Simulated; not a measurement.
# Bi2Fe2O6, LDA +U: a self-consistent calculation at fixed positions

Program: an electronic-structure code (development build), plane waves with its own PAW datasets. The cell is a known structure type with other elements put in, at an estimated volume. It was generated, and needn't be a real material.

## Input

Lengths are in Å, energies in eV and positions fractional. Keys for the starting density, mixing and convergence are left out.

```yaml
crystal:
  lattice:
    - [0.0, 5.58223062, 0.0]
    - [2.80063565, -2.79111582, 3.9418368]
    - [2.82320078, 2.79111582, -3.9418368]
  atoms:
    - { symbol: Bi, position: [0.0, 0.0, 0.0] }
    - { symbol: Bi, position: [0.5, 0.5, 0.5] }
    - { symbol: Fe, position: [0.2487, 0.7516, 0.2542] }
    - { symbol: Fe, position: [0.7513, 0.2484, 0.7458] }
    - { symbol: O, position: [0.2247, 0.2284, 0.2938] }
    - { symbol: O, position: [0.2901, 0.7716, 0.7062] }
    - { symbol: O, position: [0.7753, 0.7716, 0.7062] }
    - { symbol: O, position: [0.7099, 0.2284, 0.2938] }
    - { symbol: O, position: [0.2604, 0.321, 0.8002] }
    - { symbol: O, position: [0.7396, 0.679, 0.1998] }
kpoints:
  mp_grid: { grid: [4, 4, 4], shift: [0.0, 0.5, 0.0] }
magnetization:
  spin_polarized: false
scf:
  occupations: { method: fermi_dirac }
  lower_state_search: "off"
hamiltonian:
  pseudopotentials: { kind: paw }
  xc: lda
  hubbard:
    projectors: all-electron-ortho-atomic
    sites: [{ species: Fe, l: d, u_eff: 4.34 }]
basis:
  ecutwfc: 420
```

## Result

- Free energy: -36319.0179 eV per cell, -3631.9018 eV per atom (its zero depends on the PAW datasets)
- Energy extrapolated to zero smearing: -36318.9008 eV per cell
- Valence electrons: 98
- k-points at the start of the run: 20
- Spin: not polarised

Electrons near each atom are the smooth valence density's integral over a sphere (radii in Å: Bi 1.40, Fe 1.40, O 0.95). The spheres may overlap, only waves up to 11 Å⁻¹ are summed, and the values aren't ionic charges.

| Atom | Electrons |
|---|---|
| Bi 1 | 13.36 |
| Bi 2 | 14.33 |
| Fe 3 | 14.74 |
| Fe 4 | 14.74 |
| O 5 | 5.76 |
| O 6 | 5.76 |
| O 7 | 5.76 |
| O 8 | 5.76 |
| O 9 | 5.75 |
| O 10 | 5.75 |

Eigenvalues of the Hubbard occupation matrices (for one spin):

- Fe 3 3d: 0.05 0.29 0.99 0.99 1.00
- Fe 4 3d: 0.05 0.29 0.99 0.99 1.00

Long-wave Fourier components of the smooth valence density, as its integral over the cell times exp(-iG·r), in electrons:

| h k l | d, Å | Re | Im |
|---|---|---|---|
| 0 0 1 | 4.585 | -3.16 | 0.00 |
| 0 1 0 | 4.572 | -1.43 | 0.00 |
| 1 -1 1 | 4.556 | -1.43 | 0.00 |
| 1 0 0 | 4.556 | -1.43 | 0.00 |
| 1 0 1 | 3.962 | 3.64 | 0.00 |
| 1 -1 0 | 3.962 | 3.64 | 0.00 |
| 0 1 -1 | 3.942 | 2.61 | 0.00 |
| 0 1 1 | 2.812 | 25.4 | 0.00 |
| 1 -1 2 | 2.797 | 28.3 | 0.00 |
| 1 0 -1 | 2.797 | 28.3 | 0.00 |
| 1 1 0 | 2.792 | 28.5 | 0.00 |
| 1 -2 1 | 2.792 | 28.5 | 0.00 |
| 2 -1 1 | 2.791 | 27.8 | 0.00 |
| 1 0 2 | 2.395 | 6.37 | 0.00 |

This state isn't known to be the ground state.
